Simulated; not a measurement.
# Ir3TmB2, PBE +U: a self-consistent calculation at fixed positions

Program: an electronic-structure code (development build), plane waves with its own PAW datasets. The cell is a known structure type with other elements put in, at an estimated volume. It was generated, and needn't be a real material.

## Input

Lengths are in Å, energies in eV and positions fractional. Keys for the starting density, mixing and convergence are left out.

```yaml
crystal:
  lattice:
    - [2.64441876, 4.58026529, 0.0]
    - [-2.64441876, 4.58026529, 0.0]
    - [0.0, 0.0, 3.13506008]
  atoms:
    - { symbol: Ir, position: [0.5, 0.5, 0.5], spin: 1.0 }
    - { symbol: Ir, position: [0.5, 0.0, 0.5], spin: 1.0 }
    - { symbol: Ir, position: [0.0, 0.5, 0.5], spin: 1.0 }
    - { symbol: Tm, position: [0.0, 0.0, 0.0], spin: 2.0 }
    - { symbol: B, position: [0.3333, 0.3334, 0.0], spin: 0.0 }
    - { symbol: B, position: [0.6666, 0.6667, 0.0], spin: 0.0 }
kpoints:
  mp_grid: { grid: [4, 4, 6], shift: [0.0, 0.0, 0.5] }
magnetization:
  spin_polarized: true
scf:
  occupations: { method: gaussian, width: 0.0782 }
hamiltonian:
  pseudopotentials: { kind: paw }
  xc: pbe
  hubbard:
    projectors: all-electron-ortho-atomic
    sites: [{ species: Ir, l: d, u_eff: 2.94 }]
basis:
  ecutwfc: 420
```

## Result

- Free energy: -49025.4861 eV per cell, -8170.9143 eV per atom (its zero depends on the PAW datasets)
- Energy extrapolated to zero smearing: -49025.4740 eV per cell
- Valence electrons: 80
- k-points at the start of the run: 48 (the crystal's symmetry wasn't imposed)
- Spin: collinear
- Total spin moment of the cell: about 1.5 μB

Electrons near each atom are the smooth valence density's integral over a sphere (radii in Å: Ir 1.40, Tm 1.40, B 1.15). The spheres may overlap, only waves up to 11 Å⁻¹ are summed, and the values aren't ionic charges. The spin moments are the program's own, from other spheres that don't overlap.

| Atom | Electrons | Spin moment, μB |
|---|---|---|
| Ir 1 | 16.62 | 0.03 |
| Ir 2 | 16.62 | 0.03 |
| Ir 3 | 16.62 | 0.03 |
| Tm 4 | 20.92 | 1.50 |
| B 5 | 3.27 | -0.01 |
| B 6 | 3.27 | -0.01 |

Long-wave Fourier components of the smooth valence density, as its integral over the cell times exp(-iG·r), in electrons:

| h k l | d, Å | Re | Im |
|---|---|---|---|
| 0 1 0 | 4.580 | 3.53 | 0.00 |
| 1 0 0 | 4.580 | 3.53 | 0.00 |
| 1 1 0 | 4.580 | 3.54 | 0.00 |
| 0 0 1 | 3.135 | -12.2 | 0.00 |
| 1 -1 0 | 2.644 | 7.74 | 0.00 |
| 1 2 0 | 2.644 | 7.74 | 0.00 |
| 2 1 0 | 2.644 | 7.75 | 0.00 |
| 0 1 1 | 2.587 | 21.7 | 0.00 |
| 0 1 -1 | 2.587 | 21.7 | 0.00 |
| 1 0 1 | 2.587 | 21.7 | 0.00 |
| 1 0 -1 | 2.587 | 21.7 | 0.00 |
| 1 1 1 | 2.587 | 21.7 | 0.00 |
| 1 1 -1 | 2.587 | 21.7 | 0.00 |
| 0 2 0 | 2.290 | 33.7 | 0.00 |

This state isn't known to be the ground state. An open f shell has many self-consistent states, and a run often ends in a higher one.
